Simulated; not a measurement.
# Zr4O4S3Se, PBE: a self-consistent calculation at fixed positions

Program: an electronic-structure code (development build), plane waves with its own PAW datasets. The cell is a crystal's, with a point defect. It was generated, and needn't be a real material.

## Input

Lengths are in Å, energies in eV and positions fractional. Keys for the starting density, mixing and convergence are left out.

```yaml
crystal:
  lattice:
    - [5.763304, -0.002476, 0.045983]
    - [-0.002476, 5.756847, 0.125408]
    - [0.045983, 0.125408, 5.746258]
  atoms:
    - { symbol: Zr, position: [0.29953, 0.290431, 0.301683] }
    - { symbol: Zr, position: [0.196975, 0.68761, 0.813479] }
    - { symbol: Zr, position: [0.807384, 0.206959, 0.683811] }
    - { symbol: Zr, position: [0.684219, 0.806783, 0.191086] }
    - { symbol: O, position: [0.939411, 0.938241, 0.904516] }
    - { symbol: O, position: [0.560174, 0.064448, 0.411288] }
    - { symbol: O, position: [0.430888, 0.579441, 0.052335] }
    - { symbol: O, position: [0.082571, 0.447534, 0.57867] }
    - { symbol: S, position: [0.558764, 0.583928, 0.571671] }
    - { symbol: S, position: [0.926004, 0.430726, 0.06494] }
    - { symbol: S, position: [0.082042, 0.910242, 0.427653] }
    - { symbol: Se, position: [0.427969, 0.084587, 0.939412] }
kpoints:
  mp_grid: { grid: [3, 3, 3], shift: [0.0, 0.5, 0.0] }
magnetization:
  spin_polarized: false
scf:
  occupations: { method: fermi_dirac, width: 0.0662 }
  lower_state_search: "off"
hamiltonian:
  pseudopotentials: { kind: paw }
  xc: pbe
total_charge: 1
basis:
  ecutwfc: 420
```

## Result

- Free energy: -27208.3023 eV per cell, -2267.3585 eV per atom (its zero depends on the PAW datasets)
- Energy extrapolated to zero smearing: -27208.2610 eV per cell
- Valence electrons: 105
- k-points at the start of the run: 14
- Spin: not polarised

Electrons near each atom are the smooth valence density's integral over a sphere (radii in Å: Zr 1.40, O 0.95, S 1.32, Se 1.40). The spheres may overlap, only waves up to 11 Å⁻¹ are summed, and the values aren't ionic charges.

| Atom | Electrons |
|---|---|
| Zr 1 | 10.02 |
| Zr 2 | 10.23 |
| Zr 3 | 9.91 |
| Zr 4 | 10.00 |
| O 5 | 5.66 |
| O 6 | 5.68 |
| O 7 | 5.71 |
| O 8 | 5.68 |
| S 9 | 5.40 |
| S 10 | 5.42 |
| S 11 | 5.37 |
| Se 12 | 15.26 |

Long-wave Fourier components of the smooth valence density, as its integral over the cell times exp(-iG·r), in electrons:

| h k l | d, Å | Re | Im |
|---|---|---|---|
| 1 0 0 | 5.763 | -9.24 | -6.13 |
| 0 1 0 | 5.753 | 7.73 | -4.08 |
| 0 0 1 | 5.742 | 9.48 | 4.00 |
| 0 1 1 | 4.155 | 7.73 | 7.16 |
| 1 0 1 | 4.100 | -6.61 | 6.33 |
| 1 -1 0 | 4.074 | -6.35 | 4.18 |
| 1 1 0 | 4.069 | -9.51 | 11.1 |
| 1 0 -1 | 4.035 | -9.59 | -13.9 |
| 0 1 -1 | 3.978 | 5.53 | 6.24 |
| 1 1 1 | 3.388 | -5.60 | 18.1 |
| 1 -1 -1 | 3.354 | -2.05 | 13.0 |
| 1 -1 1 | 3.292 | 1.34 | -24.9 |
| 1 1 -1 | 3.256 | -2.63 | -17.0 |
| 2 0 0 | 2.881 | 5.85 | 5.49 |

This state isn't known to be the ground state.
